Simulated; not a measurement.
# BiTlSe2, PBEsol: a self-consistent calculation at fixed positions

Program: an electronic-structure code (development build), plane waves with its own PAW datasets. The cell is a known structure type with other elements put in, at an estimated volume. It was generated, and needn't be a real material.

## Input

Lengths are in Å, energies in eV and positions fractional. Keys for the starting density, mixing and convergence are left out.

```yaml
crystal:
  lattice:
    - [2.064796, 3.576326, 0.0]
    - [-2.064796, 3.576326, 0.0]
    - [0.0, -2.384217, 7.364882]
  atoms:
    - { symbol: Bi, position: [0.0, 0.0, 0.0] }
    - { symbol: Tl, position: [0.5, 0.5, 0.5] }
    - { symbol: Se, position: [0.73773, 0.73773, 0.21319] }
    - { symbol: Se, position: [0.26227, 0.26227, 0.78681] }
kpoints:
  mp_grid: { grid: [5, 5, 3], shift: [0.0, 0.0, 0.5] }
magnetization:
  spin_polarized: false
scf:
  occupations: { method: fermi_dirac }
  lower_state_search: "off"
hamiltonian:
  pseudopotentials: { kind: paw }
  xc: pbesol
basis:
  ecutwfc: 420
```

## Result

- Free energy: -34387.6653 eV per cell, -8596.9163 eV per atom (its zero depends on the PAW datasets)
- Energy extrapolated to zero smearing: -34387.6640 eV per cell
- Valence electrons: 60
- k-points at the start of the run: 24
- Spin: not polarised

Electrons near each atom are the smooth valence density's integral over a sphere (radii in Å: Bi 1.40, Tl 1.40, Se 1.40). The spheres may overlap, only waves up to 11 Å⁻¹ are summed, and the values aren't ionic charges.

| Atom | Electrons |
|---|---|
| Bi 1 | 12.74 |
| Tl 2 | 11.24 |
| Se 3 | 15.01 |
| Se 4 | 15.01 |

Long-wave Fourier components of the smooth valence density, as its integral over the cell times exp(-iG·r), in electrons:

| h k l | d, Å | Re | Im |
|---|---|---|---|
| 0 0 1 | 7.365 | 8.51 | 0.00 |
| 0 0 2 | 3.682 | -4.15 | 0.00 |
| 0 1 0 | 3.530 | -0.78 | 0.00 |
| 1 0 0 | 3.530 | -0.78 | 0.00 |
| 1 1 -1 | 3.530 | -0.78 | 0.00 |
| 0 1 -1 | 3.402 | -6.55 | 0.00 |
| 1 0 -1 | 3.402 | -6.55 | 0.00 |
| 1 1 0 | 3.402 | -6.55 | 0.00 |
| 0 1 1 | 3.002 | 35.6 | 0.00 |
| 1 0 1 | 3.002 | 35.6 | 0.00 |
| 1 1 -2 | 3.002 | 35.6 | 0.00 |
| 0 1 -2 | 2.780 | -6.90 | 0.00 |
| 1 0 -2 | 2.780 | -6.90 | 0.00 |
| 1 1 1 | 2.780 | -6.90 | 0.00 |

This state isn't known to be the ground state.
